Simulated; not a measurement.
# I6Na2Cs2, PBE: a self-consistent calculation at fixed positions

Program: an electronic-structure code (development build), plane waves with its own PAW datasets. The cell is a known structure type with other elements put in, then strained and with its atoms displaced. It was generated, and needn't be a real material.

## Input

Lengths are in Å, energies in eV and positions fractional. Keys for the starting density, mixing and convergence are left out.

```yaml
crystal:
  lattice:
    - [4.263167, 7.09066, 0.02932]
    - [-4.139141, 7.019054, 0.115613]
    - [-0.073988, 0.071745, 7.083074]
  atoms:
    - { symbol: I, position: [0.14965, 0.672415, 0.278927] }
    - { symbol: I, position: [0.30466, 0.846215, 0.776073] }
    - { symbol: I, position: [0.163358, 0.164388, 0.267692] }
    - { symbol: I, position: [0.824808, 0.339991, 0.758004] }
    - { symbol: I, position: [0.666109, 0.181862, 0.258642] }
    - { symbol: I, position: [0.86668, 0.838317, 0.75916] }
    - { symbol: Na, position: [0.013488, 0.001937, 0.023022] }
    - { symbol: Na, position: [0.99748, 0.009102, 0.488705] }
    - { symbol: Cs, position: [0.331082, 0.356064, 0.723456] }
    - { symbol: Cs, position: [0.670311, 0.654185, 0.251447] }
kpoints:
  mp_grid: { grid: [3, 3, 3], shift: [0.0, 0.0, 0.0] }
magnetization:
  spin_polarized: false
scf:
  occupations: { method: fermi_dirac }
  lower_state_search: "off"
hamiltonian:
  pseudopotentials: { kind: paw }
  xc: pbe
basis:
  ecutwfc: 420
```

## Result

- Free energy: -59400.9927 eV per cell, -5940.0993 eV per atom (its zero depends on the PAW datasets)
- Energy extrapolated to zero smearing: -59400.8059 eV per cell
- Valence electrons: 138
- k-points at the start of the run: 14
- Spin: not polarised

Electrons near each atom are the smooth valence density's integral over a sphere (radii in Å: I 1.40, Na 1.40, Cs 1.40). The spheres may overlap, only waves up to 11 Å⁻¹ are summed, and the values aren't ionic charges.

| Atom | Electrons |
|---|---|
| I 1 | 15.09 |
| I 2 | 15.09 |
| I 3 | 15.11 |
| I 4 | 15.06 |
| I 5 | 15.08 |
| I 6 | 15.07 |
| Na 7 | 8.47 |
| Na 8 | 8.49 |
| Cs 9 | 6.67 |
| Cs 10 | 6.67 |

Long-wave Fourier components of the smooth valence density, as its integral over the cell times exp(-iG·r), in electrons:

| h k l | d, Å | Re | Im |
|---|---|---|---|
| 1 0 0 | 7.274 | 31.1 | -2.19 |
| 0 1 0 | 7.162 | 23.8 | -1.22 |
| 0 0 1 | 7.081 | -2.47 | -1.80 |
| 1 1 0 | 7.053 | 31.5 | 0.92 |
| 0 1 1 | 5.108 | -12.6 | 2.10 |
| 1 0 -1 | 5.093 | 9.26 | 0.79 |
| 1 0 1 | 5.055 | -12.1 | 2.83 |
| 1 1 1 | 5.050 | 11.6 | -2.04 |
| 0 1 -1 | 4.965 | 16.5 | 3.53 |
| 1 1 -1 | 4.946 | -9.73 | -6.83 |
| 1 -1 0 | 4.200 | -0.57 | -9.53 |
| 2 1 0 | 4.134 | 0.48 | 3.57 |
| 1 2 0 | 4.072 | -1.00 | -1.59 |
| 1 -1 -1 | 3.646 | -3.46 | 0.06 |

This state isn't known to be the ground state.
